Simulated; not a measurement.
# Hf2Si2Se2, r2SCAN: a self-consistent calculation at fixed positions

Program: an electronic-structure code (development build), plane waves with its own PAW datasets. The cell is a slab in vacuum. It was generated, and needn't be a real material.

## Input

Lengths are in Å, energies in eV and positions fractional. Keys for the starting density, mixing and convergence are left out.

```yaml
crystal:
  lattice:
    - [3.521703, 0.0, 0.0]
    - [0.207195, 8.471535, 0.0]
    - [0.0, 0.0, 19.0162247]
  atoms:
    - { symbol: Hf, position: [0.521796, 0.240964, 0.45593952] }
    - { symbol: Hf, position: [0.948632, 0.734391, 0.54818143] }
    - { symbol: Si, position: [0.975939, 0.982093, 0.45954271] }
    - { symbol: Si, position: [0.45197, 0.000537, 0.53854855] }
    - { symbol: Se, position: [0.505245, 0.599253, 0.44698673] }
    - { symbol: Se, position: [0.972414, 0.3908, 0.55301328] }
kpoints:
  mp_grid: { grid: [5, 2, 1], shift: [0.0, 0.5, 0.0] }
magnetization:
  spin_polarized: false
scf:
  occupations: { method: fermi_dirac }
  lower_state_search: "off"
hamiltonian:
  pseudopotentials: { kind: paw }
  xc: r2scan
efield:
  axis: 3
  dipole_correction: true
basis:
  ecutwfc: 500
```

## Result

- Free energy: -43699.4461 eV per cell, -7283.2410 eV per atom (its zero depends on the PAW datasets)
- Energy extrapolated to zero smearing: -43699.3532 eV per cell
- Valence electrons: 92
- k-points at the start of the run: 5
- Spin: not polarised

Electrons near each atom are the smooth valence density's integral over a sphere (radii in Å: Hf 1.40, Si 1.40, Se 1.40). The spheres may overlap, only waves up to 11 Å⁻¹ are summed, and the values aren't ionic charges.

| Atom | Electrons |
|---|---|
| Hf 1 | 23.81 |
| Hf 2 | 23.75 |
| Si 3 | 3.51 |
| Si 4 | 3.52 |
| Se 5 | 14.93 |
| Se 6 | 14.96 |

Long-wave Fourier components of the smooth valence density, as the integral over the cell of the density times exp(-iG·r), in electrons:

| h k l | d, Å | Re | Im |
|---|---|---|---|
| 0 0 1 | 19.016 | -86.6 | 0.59 |
| 0 0 2 | 9.508 | 71.7 | -0.99 |
| 0 1 0 | 8.472 | -18.2 | -0.47 |
| 0 1 1 | 7.738 | 9.58 | -0.31 |
| 0 1 -1 | 7.738 | 24.3 | 1.53 |
| 0 0 3 | 6.339 | -50.4 | 1.09 |
| 0 1 2 | 6.325 | 0.37 | 0.70 |
| 0 1 -2 | 6.325 | -27.4 | -2.69 |
| 0 1 3 | 5.075 | -10.4 | -0.72 |
| 0 1 -3 | 5.075 | 27.4 | 3.74 |
| 0 0 4 | 4.754 | 26.7 | -0.85 |
| 0 2 0 | 4.236 | -29.8 | -5.50 |
| 0 1 4 | 4.146 | 19.3 | 0.50 |
| 0 1 -4 | 4.146 | -24.8 | -4.50 |

This state isn't known to be the ground state.
